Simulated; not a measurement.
# O8RbCr4, PBE: a self-consistent calculation at fixed positions

Program: an electronic-structure code (development build), plane waves with its own PAW datasets. The cell is disordered. It was generated, and needn't be a real material.

## Input

Lengths are in Å, energies in eV and positions fractional. Keys for the starting density, mixing and convergence are left out.

```yaml
crystal:
  lattice:
    - [4.926595, 0.036363, -0.656704]
    - [0.024475, 5.83812, -0.280592]
    - [0.174977, -0.071975, 5.333329]
  atoms:
    - { symbol: O, position: [0.398426, 0.070803, 0.275485] }
    - { symbol: O, position: [0.017325, 0.437231, 0.098837] }
    - { symbol: O, position: [0.582481, 0.291467, 0.417666] }
    - { symbol: O, position: [0.788895, 0.394486, 0.842787] }
    - { symbol: Rb, position: [0.069429, 0.04616, 0.638121] }
    - { symbol: O, position: [0.57476, 0.190769, 0.704184] }
    - { symbol: O, position: [0.836206, 0.240514, 0.229724] }
    - { symbol: Cr, position: [0.586692, 0.770917, 0.113158] }
    - { symbol: Cr, position: [0.883781, 0.554072, 0.459153] }
    - { symbol: O, position: [0.714405, 0.079999, 0.974124] }
    - { symbol: O, position: [0.237359, 0.369733, 0.368896] }
    - { symbol: Cr, position: [0.430392, 0.35013, 0.03541] }
    - { symbol: Cr, position: [0.426519, 0.604823, 0.653712] }
kpoints:
  mp_grid: { grid: [4, 3, 4], shift: [0.5, 0.5, 0.0] }
magnetization:
  spin_polarized: false
scf:
  occupations: { method: fermi_dirac }
  lower_state_search: "off"
hamiltonian:
  pseudopotentials: { kind: paw }
  xc: pbe
basis:
  ecutwfc: 420
```

## Result

- Free energy: -21284.5604 eV per cell, -1637.2739 eV per atom (its zero depends on the PAW datasets)
- Energy extrapolated to zero smearing: -21284.3211 eV per cell
- Valence electrons: 113
- k-points at the start of the run: 24
- Spin: not polarised

Electrons near each atom are the smooth valence density's integral over a sphere (radii in Å: O 0.95, Rb 1.40, Cr 1.40). The spheres may overlap, only waves up to 11 Å⁻¹ are summed, and the values aren't ionic charges.

| Atom | Electrons |
|---|---|
| O 1 | 5.53 |
| O 2 | 5.53 |
| O 3 | 5.62 |
| O 4 | 5.54 |
| Rb 5 | 7.61 |
| O 6 | 5.57 |
| O 7 | 5.56 |
| Cr 8 | 13.13 |
| Cr 9 | 13.38 |
| O 10 | 5.57 |
| O 11 | 5.61 |
| Cr 12 | 13.65 |
| Cr 13 | 13.20 |

Long-wave Fourier components of the smooth valence density, as the integral over the cell of the density times exp(-iG·r), in electrons:

| h k l | d, Å | Re | Im |
|---|---|---|---|
| 0 1 0 | 5.833 | -22.6 | -18.4 |
| 0 0 1 | 5.301 | 0.59 | -8.41 |
| 1 0 0 | 4.945 | -21.7 | 11.7 |
| 0 1 -1 | 4.045 | 10.8 | -4.84 |
| 0 1 1 | 3.811 | 2.78 | -4.27 |
| 1 0 -1 | 3.808 | -14.4 | 6.48 |
| 1 1 0 | 3.794 | -1.83 | -0.70 |
| 1 -1 0 | 3.751 | -0.64 | 1.31 |
| 1 0 1 | 3.450 | -10.4 | 4.08 |
| 1 1 -1 | 3.268 | -0.38 | -17.4 |
| 1 -1 -1 | 3.116 | 1.61 | 9.29 |
| 1 -1 1 | 3.010 | 2.55 | 15.3 |
| 1 1 1 | 2.930 | -3.49 | 25.9 |
| 0 2 0 | 2.917 | -0.69 | -2.98 |

This state isn't known to be the ground state. Spin polarisation was switched off, and a magnetic state may lie much lower.
